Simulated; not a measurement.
# Si4Re4La2, PBE: a self-consistent calculation at fixed positions

Program: an electronic-structure code (development build), plane waves with its own PAW datasets. The cell is disordered. It was generated, and needn't be a real material.

## Input

Lengths are in Å, energies in eV and positions fractional. Keys for the starting density, mixing and convergence are left out.

```yaml
crystal:
  lattice:
    - [7.058551, 2.415044, 0.281518]
    - [0.32481, 5.721686, 0.082552]
    - [0.621229, -0.156685, 4.6204]
  atoms:
    - { symbol: Si, position: [0.322613, 0.996352, 0.159597] }
    - { symbol: Si, position: [0.84853, 0.233582, 0.30614] }
    - { symbol: Re, position: [0.076262, 0.212393, 0.868397] }
    - { symbol: Re, position: [0.923373, 0.914814, 0.652912] }
    - { symbol: Re, position: [0.746805, 0.656409, 0.131114] }
    - { symbol: Re, position: [0.607494, 0.495646, 0.709981] }
    - { symbol: La, position: [0.500387, 0.043011, 0.61484] }
    - { symbol: La, position: [0.17079, 0.63726, 0.081587] }
    - { symbol: Si, position: [0.669396, 0.103572, 0.072678] }
    - { symbol: Si, position: [0.941538, 0.500716, 0.511818] }
kpoints:
  mp_grid: { grid: [3, 4, 4], shift: [0.5, 0.0, 0.0] }
magnetization:
  spin_polarized: false
scf:
  occupations: { method: gaussian, width: 0.0125 }
  lower_state_search: "off"
hamiltonian:
  pseudopotentials: { kind: paw }
  xc: pbe
basis:
  ecutwfc: 420
```

## Result

- Free energy: -58509.1935 eV per cell, -5850.9194 eV per atom (its zero depends on the PAW datasets)
- Energy extrapolated to zero smearing: -58509.1929 eV per cell
- Valence electrons: 98
- k-points at the start of the run: 26
- Spin: not polarised

Electrons near each atom are the smooth valence density's integral over a sphere (radii in Å: Si 1.40, Re 1.40, La 1.40). The spheres may overlap, only waves up to 11 Å⁻¹ are summed, and the values aren't ionic charges.

| Atom | Electrons |
|---|---|
| Si 1 | 3.51 |
| Si 2 | 4.44 |
| Re 3 | 13.88 |
| Re 4 | 13.89 |
| Re 5 | 13.82 |
| Re 6 | 13.66 |
| La 7 | 8.67 |
| La 8 | 8.47 |
| Si 9 | 3.99 |
| Si 10 | 4.20 |

Long-wave Fourier components of the smooth valence density, as its integral over the cell times exp(-iG·r), in electrons:

| h k l | d, Å | Re | Im |
|---|---|---|---|
| 1 0 0 | 6.815 | 10.1 | 17.4 |
| 0 1 0 | 5.293 | -0.66 | 3.80 |
| 1 1 0 | 5.273 | -2.40 | -8.59 |
| 0 0 1 | 4.597 | 7.15 | 16.7 |
| 1 0 1 | 4.151 | 5.61 | -4.69 |
| 0 1 -1 | 3.608 | -17.8 | -5.46 |
| 1 -1 0 | 3.570 | 16.3 | -5.34 |
| 1 1 1 | 3.565 | -3.54 | 1.83 |
| 2 1 0 | 3.551 | 5.49 | 3.55 |
| 1 0 -1 | 3.543 | 6.60 | -6.75 |
| 2 0 0 | 3.407 | 4.55 | -11.3 |
| 1 1 -1 | 3.373 | -7.33 | -18.6 |
| 0 1 1 | 3.348 | 2.23 | 5.86 |
| 1 -1 1 | 3.032 | 0.79 | 17.1 |

This state isn't known to be the ground state.
